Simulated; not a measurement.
# IrO3Sr, PBEsol +U with spin-orbit coupling: a self-consistent calculation at fixed positions

Program: an electronic-structure code (development build), plane waves with its own PAW datasets. The cell is a known structure type with other elements put in, at an estimated volume. It was generated, and needn't be a real material.

## Input

Lengths are in Å, energies in eV and positions fractional. Keys for the starting density, mixing and convergence are left out.

```yaml
crystal:
  lattice:
    - [3.9220761, 0.0, 0.0]
    - [0.0, 3.9220761, 0.0]
    - [0.0, 0.0, 3.9220761]
  atoms:
    - { symbol: Ir, position: [0.0, 0.0, 0.0] }
    - { symbol: O, position: [0.5, 0.0, 0.0] }
    - { symbol: O, position: [0.0, 0.5, 0.0] }
    - { symbol: O, position: [0.0, 0.0, 0.5] }
    - { symbol: Sr, position: [0.5, 0.5, 0.5] }
kpoints:
  mp_grid: { grid: [5, 5, 5], shift: [0.0, 0.0, 0.0] }
magnetization:
  noncollinear: true
  spin_orbit: true
scf:
  occupations: { method: fermi_dirac, width: 0.0161 }
hamiltonian:
  pseudopotentials: { kind: paw_fr }
  xc: pbesol
  hubbard:
    projectors: all-electron-ortho-atomic
    sites: [{ species: Ir, l: d, u_eff: 3.74 }]
basis:
  ecutwfc: 420
```

## Result

- Free energy: -17003.2762 eV per cell, -3400.6552 eV per atom (its zero depends on the PAW datasets)
- Energy extrapolated to zero smearing: -17003.2744 eV per cell
- Valence electrons: 45
- k-points at the start of the run: 10
- Spin: spinor wavefunctions, with every site's spin moment under 0.01 μB

Electrons near each atom are the smooth valence density's integral over a sphere (radii in Å: Ir 1.40, O 0.95, Sr 1.40). The spheres may overlap, only waves up to 11 Å⁻¹ are summed, and the values aren't ionic charges.

| Atom | Electrons |
|---|---|
| Ir 1 | 16.74 |
| O 2 | 5.76 |
| O 3 | 5.76 |
| O 4 | 5.76 |
| Sr 5 | 8.05 |

Eigenvalues of the Hubbard occupation matrices (spin and orbital together):

- Ir 1 5d: 0.40 0.40 0.40 0.40 0.75 0.75 0.99 0.99 0.99 0.99

Long-wave Fourier components of the smooth valence density, as its integral over the cell times exp(-iG·r), in electrons:

| h k l | d, Å | Re | Im |
|---|---|---|---|
| 0 0 1 | 3.922 | 11.0 | 0.00 |
| 0 1 0 | 3.922 | 11.0 | 0.00 |
| 1 0 0 | 3.922 | 11.0 | 0.00 |
| 0 1 1 | 2.773 | 8.94 | 0.00 |
| 0 1 -1 | 2.773 | 8.94 | 0.00 |
| 1 0 1 | 2.773 | 8.94 | 0.00 |
| 1 0 -1 | 2.773 | 8.94 | 0.00 |
| 1 1 0 | 2.773 | 8.94 | 0.00 |
| 1 -1 0 | 2.773 | 8.94 | 0.00 |
| 1 1 1 | 2.264 | -6.55 | 0.00 |
| 1 1 -1 | 2.264 | -6.55 | 0.00 |
| 1 -1 1 | 2.264 | -6.55 | 0.00 |
| 1 -1 -1 | 2.264 | -6.55 | 0.00 |
| 0 0 2 | 1.961 | 16.4 | 0.00 |

A later search on this cell and these settings reached a state 6.2 meV per atom lower, so the state above isn't the ground state.
